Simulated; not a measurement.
# Cu4Yb4Ge4, a composed functional: a self-consistent calculation at fixed positions

Program: an electronic-structure code (development build), plane waves with its own PAW datasets. The cell is a slab in vacuum. It was generated, and needn't be a real material.

## Input

Lengths are in Å, energies in eV and positions fractional. Keys for the starting density, mixing and convergence are left out.

```yaml
crystal:
  lattice:
    - [4.188749, 0.0, 0.0]
    - [0.064609, -7.071789, 0.0]
    - [0.0, 0.0, 23.1105991]
  atoms:
    - { symbol: Cu, position: [0.816883, 0.734962, 0.47025971] }
    - { symbol: Cu, position: [0.262827, 0.718049, 0.63220339] }
    - { symbol: Cu, position: [0.720309, 0.20513, 0.37634647] }
    - { symbol: Cu, position: [0.248799, 0.189355, 0.52261198] }
    - { symbol: Yb, position: [0.202938, 0.986611, 0.41827983] }
    - { symbol: Yb, position: [0.748366, 0.986243, 0.57791804] }
    - { symbol: Yb, position: [0.206022, 0.501613, 0.42499148] }
    - { symbol: Yb, position: [0.70439, 0.504376, 0.58224436] }
    - { symbol: Ge, position: [0.812785, 0.25174, 0.47783156] }
    - { symbol: Ge, position: [0.232017, 0.275922, 0.62231974] }
    - { symbol: Ge, position: [0.742184, 0.816306, 0.36779661] }
    - { symbol: Ge, position: [0.286867, 0.776147, 0.52219848] }
kpoints:
  mp_grid: { grid: [4, 3, 1], shift: [0.5, 0.0, 0.0] }
magnetization:
  spin_polarized: false
scf:
  occupations: { method: cold, width: 0.0285 }
  lower_state_search: "off"
hamiltonian:
  pseudopotentials: { kind: paw }
  xc: { exchange: b88, correlation: pbe }
efield:
  axis: 3
  dipole_correction: true
basis:
  ecutwfc: 420
```

## Result

- Free energy: -99070.4888 eV per cell, -8255.8741 eV per atom (its zero depends on the PAW datasets)
- Energy extrapolated to zero smearing: -99070.4891 eV per cell
- Valence electrons: 228
- k-points at the start of the run: 6
- Spin: not polarised

Electrons near each atom are the smooth valence density's integral over a sphere (radii in Å: Cu 1.40, Yb 1.40, Ge 1.40). The spheres may overlap, only waves up to 11 Å⁻¹ are summed, and the values aren't ionic charges.

| Atom | Electrons |
|---|---|
| Cu 1 | 18.86 |
| Cu 2 | 18.33 |
| Cu 3 | 18.41 |
| Cu 4 | 18.94 |
| Yb 5 | 22.29 |
| Yb 6 | 22.14 |
| Yb 7 | 22.15 |
| Yb 8 | 22.15 |
| Ge 9 | 13.33 |
| Ge 10 | 12.89 |
| Ge 11 | 12.91 |
| Ge 12 | 13.22 |

Long-wave Fourier components of the smooth valence density, as the integral over the cell of the density times exp(-iG·r), in electrons:

| h k l | d, Å | Re | Im |
|---|---|---|---|
| 0 0 1 | 23.111 | -194 | -0.28 |
| 0 0 2 | 11.555 | 110 | 1.03 |
| 0 0 3 | 7.704 | -16.7 | -2.36 |
| 0 1 0 | 7.072 | 11.4 | 5.04 |
| 0 1 1 | 6.762 | -15.2 | -14.5 |
| 0 1 -1 | 6.762 | -4.37 | 7.98 |
| 0 1 2 | 6.032 | 12.2 | 13.7 |
| 0 1 -2 | 6.032 | -0.46 | -14.6 |
| 0 0 4 | 5.778 | -44.9 | 3.82 |
| 0 1 3 | 5.210 | -3.10 | -3.24 |
| 0 1 -3 | 5.210 | -0.99 | 8.78 |
| 0 0 5 | 4.622 | 58.8 | -4.70 |
| 0 1 4 | 4.474 | -7.74 | -10.7 |
| 0 1 -4 | 4.474 | 8.49 | 7.03 |

This state isn't known to be the ground state.
